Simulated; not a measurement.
# Si4Ir4Ho4, a composed functional: a self-consistent calculation at fixed positions

Program: an electronic-structure code (development build), plane waves with its own PAW datasets. The cell is disordered. It was generated, and needn't be a real material.

## Input

Lengths are in Å, energies in eV and positions fractional. Keys for the starting density, mixing and convergence are left out.

```yaml
crystal:
  lattice:
    - [6.217255, 1.213295, 0.644023]
    - [-1.233926, 6.017512, 0.404923]
    - [-0.336542, 0.479647, 5.988846]
  atoms:
    - { symbol: Si, position: [0.327264, 0.693094, 0.36784] }
    - { symbol: Si, position: [0.50868, 0.471334, 0.604702] }
    - { symbol: Si, position: [0.586503, 0.660056, 0.126152] }
    - { symbol: Si, position: [0.733464, 0.538823, 0.837825] }
    - { symbol: Ir, position: [0.061519, 0.789715, 0.618852] }
    - { symbol: Ir, position: [0.714506, 0.289755, 0.180044] }
    - { symbol: Ir, position: [0.956727, 0.115891, 0.823287] }
    - { symbol: Ir, position: [0.876503, 0.430571, 0.511499] }
    - { symbol: Ho, position: [0.263718, 0.246327, 0.381785] }
    - { symbol: Ho, position: [0.016088, 0.667976, 0.093652] }
    - { symbol: Ho, position: [0.645859, 0.933176, 0.537822] }
    - { symbol: Ho, position: [0.375505, 0.023538, 0.961642] }
kpoints:
  mp_grid: { grid: [3, 3, 3], shift: [0.0, 0.0, 0.5] }
magnetization:
  spin_polarized: false
scf:
  occupations: { method: fermi_dirac, width: 0.0512 }
  lower_state_search: "off"
hamiltonian:
  pseudopotentials: { kind: paw }
  xc: { exchange: slater, correlation: lyp }
basis:
  ecutwfc: 420
```

## Result

- Free energy: -92661.6482 eV per cell, -7721.8040 eV per atom (its zero depends on the PAW datasets)
- Energy extrapolated to zero smearing: -92661.1680 eV per cell
- Valence electrons: 168
- k-points at the start of the run: 14
- Spin: not polarised

Electrons near each atom are the smooth valence density's integral over a sphere (radii in Å: Si 1.40, Ir 1.40, Ho 1.40). The spheres may overlap, only waves up to 11 Å⁻¹ are summed, and the values aren't ionic charges.

| Atom | Electrons |
|---|---|
| Si 1 | 4.10 |
| Si 2 | 3.88 |
| Si 3 | 3.91 |
| Si 4 | 4.31 |
| Ir 5 | 16.04 |
| Ir 6 | 16.10 |
| Ir 7 | 15.87 |
| Ir 8 | 16.29 |
| Ho 9 | 19.16 |
| Ho 10 | 19.27 |
| Ho 11 | 19.15 |
| Ho 12 | 19.11 |

Long-wave Fourier components of the smooth valence density, as its integral over the cell times exp(-iG·r), in electrons:

| h k l | d, Å | Re | Im |
|---|---|---|---|
| 1 0 0 | 6.355 | 20.7 | 6.72 |
| 0 1 0 | 6.082 | 15.7 | -8.18 |
| 0 0 1 | 5.934 | -11.7 | -2.96 |
| 0 1 1 | 4.620 | -6.60 | 26.3 |
| 1 0 1 | 4.479 | -3.55 | 1.54 |
| 1 -1 0 | 4.421 | -22.1 | -24.9 |
| 1 1 0 | 4.367 | -19.1 | 2.16 |
| 1 0 -1 | 4.208 | 4.21 | -18.3 |
| 0 1 -1 | 3.952 | 19.3 | -19.2 |
| 1 1 1 | 3.808 | 21.2 | 4.93 |
| 1 -1 -1 | 3.669 | -1.58 | -28.2 |
| 1 -1 1 | 3.433 | -23.2 | -15.4 |
| 1 1 -1 | 3.284 | 5.52 | -14.7 |
| 2 0 0 | 3.177 | 3.55 | 3.63 |

This state isn't known to be the ground state.
